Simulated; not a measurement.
# V2F6K2, r2SCAN: a self-consistent calculation at fixed positions

Program: an electronic-structure code (development build), plane waves with its own PAW datasets. The cell is a slab in vacuum. It was generated, and needn't be a real material.

## Input

Lengths are in Å, energies in eV and positions fractional. Keys for the starting density, mixing and convergence are left out.

```yaml
crystal:
  lattice:
    - [4.061796, 0.0, 0.0]
    - [0.031675, 4.062346, 0.0]
    - [0.0, 0.0, 20.616737]
  atoms:
    - { symbol: V, position: [0.523927, 0.514576, 0.139922], spin: -2.0 }
    - { symbol: V, position: [0.575797, 0.559587, 0.338354], spin: 2.0 }
    - { symbol: F, position: [0.483109, 0.52376, 0.049036], spin: 0.0 }
    - { symbol: F, position: [0.481805, 0.518014, 0.248706], spin: 0.0 }
    - { symbol: F, position: [0.518325, 0.003342, 0.147152], spin: 0.0 }
    - { symbol: F, position: [0.528158, 0.071749, 0.340312], spin: 0.0 }
    - { symbol: F, position: [0.012481, 0.512056, 0.148324], spin: 0.0 }
    - { symbol: F, position: [0.050404, 0.506569, 0.343078], spin: 0.0 }
    - { symbol: K, position: [0.001337, 0.029752, 0.044772], spin: 0.0 }
    - { symbol: K, position: [0.031515, 0.033885, 0.240082], spin: 0.0 }
kpoints:
  mp_grid: { grid: [5, 5, 1], shift: [0.0, 0.0, 0.0] }
magnetization:
  spin_polarized: true
scf:
  occupations: { method: fermi_dirac }
hamiltonian:
  pseudopotentials: { kind: paw }
  xc: r2scan
basis:
  ecutwfc: 500
```

## Result

- Free energy: -13789.1892 eV per cell, -1378.9189 eV per atom (its zero depends on the PAW datasets)
- Energy extrapolated to zero smearing: -13789.1652 eV per cell
- Valence electrons: 86
- k-points at the start of the run: 13
- Spin: collinear
- Total spin moment of the cell: about -0.1 μB

Electrons near each atom are the smooth valence density's integral over a sphere (radii in Å: V 1.40, F 0.96, K 1.40). The spheres may overlap, only waves up to 11 Å⁻¹ are summed, and the values aren't ionic charges. The spin moments are the program's own, from other spheres that don't overlap.

| Atom | Electrons | Spin moment, μB |
|---|---|---|
| V 1 | 12.64 | -2.06 |
| V 2 | 12.49 | 2.03 |
| F 3 | 6.77 | -0.04 |
| F 4 | 6.79 | 0.02 |
| F 5 | 6.78 | -0.03 |
| F 6 | 6.77 | 0.03 |
| F 7 | 6.78 | -0.03 |
| F 8 | 6.77 | 0.03 |
| K 9 | 7.81 | 0.00 |
| K 10 | 7.85 | 0.00 |

Long-wave Fourier components of the smooth valence density, as its integral over the cell times exp(-iG·r), in electrons:

| h k l | d, Å | Re | Im |
|---|---|---|---|
| 0 0 1 | 20.617 | 17.9 | -64.1 |
| 0 0 2 | 10.308 | -19.9 | -11.3 |
| 0 0 3 | 6.872 | 9.70 | -10.4 |
| 0 0 4 | 5.154 | -17.8 | -18.0 |
| 0 0 5 | 4.123 | -7.39 | 18.4 |
| 0 1 0 | 4.062 | -19.7 | 1.48 |
| 1 0 0 | 4.062 | -18.7 | 2.65 |
| 0 1 1 | 3.986 | 0.46 | 15.9 |
| 0 1 -1 | 3.986 | -2.04 | -16.0 |
| 1 0 1 | 3.985 | 0.91 | 13.7 |
| 1 0 -1 | 3.985 | -3.59 | -16.7 |
| 0 1 2 | 3.780 | 6.14 | 0.11 |
| 0 1 -2 | 3.780 | 6.02 | -0.95 |
| 1 0 2 | 3.779 | 3.96 | 0.62 |

This state isn't known to be the ground state.
